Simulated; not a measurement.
# Co2O6Ba2, r2SCAN +U: a self-consistent calculation at fixed positions

Program: an electronic-structure code (development build), plane waves with its own PAW datasets. The cell is a known structure type with other elements put in, at an estimated volume. It was generated, and needn't be a real material.

## Input

Lengths are in Å, energies in eV and positions fractional. Keys for the starting density, mixing and convergence are left out.

```yaml
crystal:
  lattice:
    - [3.75839699, 0.0, 0.0]
    - [0.0, 3.75839699, 0.0]
    - [0.0, 0.0, 7.51679397]
  atoms:
    - { symbol: Co, position: [0.0, 0.0, 0.0], spin: 5.0 }
    - { symbol: Co, position: [0.0, 0.0, 0.5], spin: 5.0 }
    - { symbol: O, position: [0.5, 0.0, 0.0] }
    - { symbol: O, position: [0.5, 0.0, 0.5] }
    - { symbol: O, position: [0.0, 0.5, 0.0] }
    - { symbol: O, position: [0.0, 0.5, 0.5] }
    - { symbol: O, position: [0.0, 0.0, 0.25] }
    - { symbol: O, position: [0.0, 0.0, 0.75] }
    - { symbol: Ba, position: [0.5, 0.5, 0.25] }
    - { symbol: Ba, position: [0.5, 0.5, 0.75] }
kpoints:
  mp_grid: { grid: [5, 5, 3], shift: [0.5, 0.5, 0.0] }
magnetization:
  spin_polarized: true
scf:
  occupations: { method: fermi_dirac, width: 0.0208 }
hamiltonian:
  pseudopotentials: { kind: paw }
  xc: r2scan
  hubbard:
    projectors: all-electron-ortho-atomic
    sites: [{ species: Co, l: d, u_eff: 3.03 }]
basis:
  ecutwfc: 500
```

## Result

- Free energy: -25601.6776 eV per cell, -2560.1678 eV per atom (its zero depends on the PAW datasets)
- Energy extrapolated to zero smearing: -25601.6753 eV per cell
- Valence electrons: 90
- k-points at the start of the run: 38 (the crystal's symmetry wasn't imposed)
- Spin: collinear
- Total spin moment of the cell: about 5.5 μB

Electrons near each atom are the smooth valence density's integral over a sphere (radii in Å: Co 1.39, O 0.95, Ba 1.40). The spheres may overlap, only waves up to 11 Å⁻¹ are summed, and the values aren't ionic charges. The spin moments are the program's own, from other spheres that don't overlap.

| Atom | Electrons | Spin moment, μB |
|---|---|---|
| Co 1 | 18.01 | 2.32 |
| Co 2 | 18.01 | 2.32 |
| O 3 | 5.75 | 0.10 |
| O 4 | 5.75 | 0.10 |
| O 5 | 5.75 | 0.10 |
| O 6 | 5.75 | 0.10 |
| O 7 | 5.76 | 0.02 |
| O 8 | 5.76 | 0.02 |
| Ba 9 | 7.58 | 0.02 |
| Ba 10 | 7.58 | 0.02 |

Long-wave Fourier components of the smooth valence density, as the integral over the cell of the density times exp(-iG·r), in electrons:

| h k l | d, Å | Re | Im |
|---|---|---|---|
| 0 1 0 | 3.758 | 27.3 | 0.00 |
| 1 0 0 | 3.758 | 27.3 | 0.00 |
| 0 0 2 | 3.758 | 27.2 | 0.00 |
| 1 1 0 | 2.658 | 20.1 | 0.00 |
| 1 -1 0 | 2.658 | 20.1 | 0.00 |
| 0 1 2 | 2.658 | 20.1 | 0.00 |
| 0 1 -2 | 2.658 | 20.1 | 0.00 |
| 1 0 2 | 2.658 | 20.1 | 0.00 |
| 1 0 -2 | 2.658 | 20.1 | 0.00 |
| 1 1 1 | 2.506 | -0.08 | 0.00 |
| 1 1 -1 | 2.506 | -0.08 | 0.00 |
| 1 -1 1 | 2.506 | 0.08 | 0.00 |
| 1 -1 -1 | 2.506 | 0.08 | 0.00 |
| 1 1 2 | 2.170 | -2.90 | 0.00 |

This state isn't known to be the ground state.
